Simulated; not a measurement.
# Mo4Fe8Tl2Sn2, a composed functional: a self-consistent calculation at fixed positions

Program: an electronic-structure code (development build), plane waves with its own PAW datasets. The cell is a stack of two films. It was generated, and needn't be a real material.

## Input

Lengths are in Å, energies in eV and positions fractional. Keys for the starting density, mixing and convergence are left out.

```yaml
crystal:
  lattice:
    - [5.008055, -0.025635, -0.015339]
    - [-0.037967, 7.325625, 0.09422]
    - [-0.025924, 0.107521, 8.356545]
  atoms:
    - { symbol: Mo, position: [0.350811, 0.457811, 0.420742] }
    - { symbol: Mo, position: [0.349033, 0.963955, 0.083391] }
    - { symbol: Mo, position: [0.336666, 0.822324, 0.420769] }
    - { symbol: Mo, position: [0.34501, 0.315754, 0.083988] }
    - { symbol: Fe, position: [0.839762, 0.382279, 0.248675] }
    - { symbol: Fe, position: [0.831696, 0.892223, 0.246585] }
    - { symbol: Fe, position: [0.086418, 0.140775, 0.334301] }
    - { symbol: Fe, position: [0.092683, 0.629303, 0.166172] }
    - { symbol: Fe, position: [0.835514, 0.133449, 0.070321] }
    - { symbol: Fe, position: [0.579027, 0.636907, 0.166992] }
    - { symbol: Fe, position: [0.58462, 0.138767, 0.334417] }
    - { symbol: Fe, position: [0.827603, 0.645082, 0.420913] }
    - { symbol: Tl, position: [0.820645, 0.376728, 0.851047] }
    - { symbol: Sn, position: [0.329109, 0.164908, 0.65437] }
    - { symbol: Sn, position: [0.825195, 0.876675, 0.847167] }
    - { symbol: Tl, position: [0.324311, 0.672047, 0.658811] }
kpoints:
  mp_grid: { grid: [4, 3, 2], shift: [0.0, 0.0, 0.0] }
magnetization:
  spin_polarized: false
scf:
  occupations: { method: fermi_dirac }
  lower_state_search: "off"
hamiltonian:
  pseudopotentials: { kind: paw }
  xc: { exchange: r2scan, correlation: pbesol }
basis:
  ecutwfc: 500
```

## Result

- Free energy: -90839.1981 eV per cell, -5677.4499 eV per atom (its zero depends on the PAW datasets)
- Energy extrapolated to zero smearing: -90838.7344 eV per cell
- Valence electrons: 238
- k-points at the start of the run: 14
- Spin: not polarised

Electrons near each atom are the smooth valence density's integral over a sphere (radii in Å: Mo 1.40, Fe 1.40, Tl 1.40, Sn 1.40). The spheres may overlap, only waves up to 11 Å⁻¹ are summed, and the values aren't ionic charges.

| Atom | Electrons |
|---|---|
| Mo 1 | 12.60 |
| Mo 2 | 12.46 |
| Mo 3 | 12.83 |
| Mo 4 | 12.49 |
| Fe 5 | 16.14 |
| Fe 6 | 16.15 |
| Fe 7 | 15.94 |
| Fe 8 | 15.84 |
| Fe 9 | 16.03 |
| Fe 10 | 15.90 |
| Fe 11 | 15.97 |
| Fe 12 | 15.73 |
| Tl 13 | 11.29 |
| Sn 14 | 12.12 |
| Sn 15 | 12.08 |
| Tl 16 | 11.66 |

Long-wave Fourier components of the smooth valence density, as its integral over the cell times exp(-iG·r), in electrons:

| h k l | d, Å | Re | Im |
|---|---|---|---|
| 0 0 1 | 8.354 | 0.99 | -81.6 |
| 0 1 0 | 7.324 | 2.83 | -1.47 |
| 0 1 1 | 5.579 | 7.14 | -8.77 |
| 0 1 -1 | 5.438 | 9.55 | -11.5 |
| 1 0 0 | 5.008 | 2.02 | 11.1 |
| 1 0 -1 | 4.307 | -5.52 | 28.6 |
| 1 0 1 | 4.284 | 26.9 | 12.1 |
| 0 0 2 | 4.177 | -30.0 | 0.09 |
| 1 -1 0 | 4.154 | 1.83 | 1.24 |
| 1 1 0 | 4.114 | -1.01 | 1.50 |
| 1 -1 -1 | 3.748 | -6.78 | 9.47 |
| 1 1 1 | 3.705 | 7.92 | 3.32 |
| 1 -1 1 | 3.691 | -1.63 | 11.2 |
| 1 1 -1 | 3.677 | 9.50 | 4.01 |

This state isn't known to be the ground state.
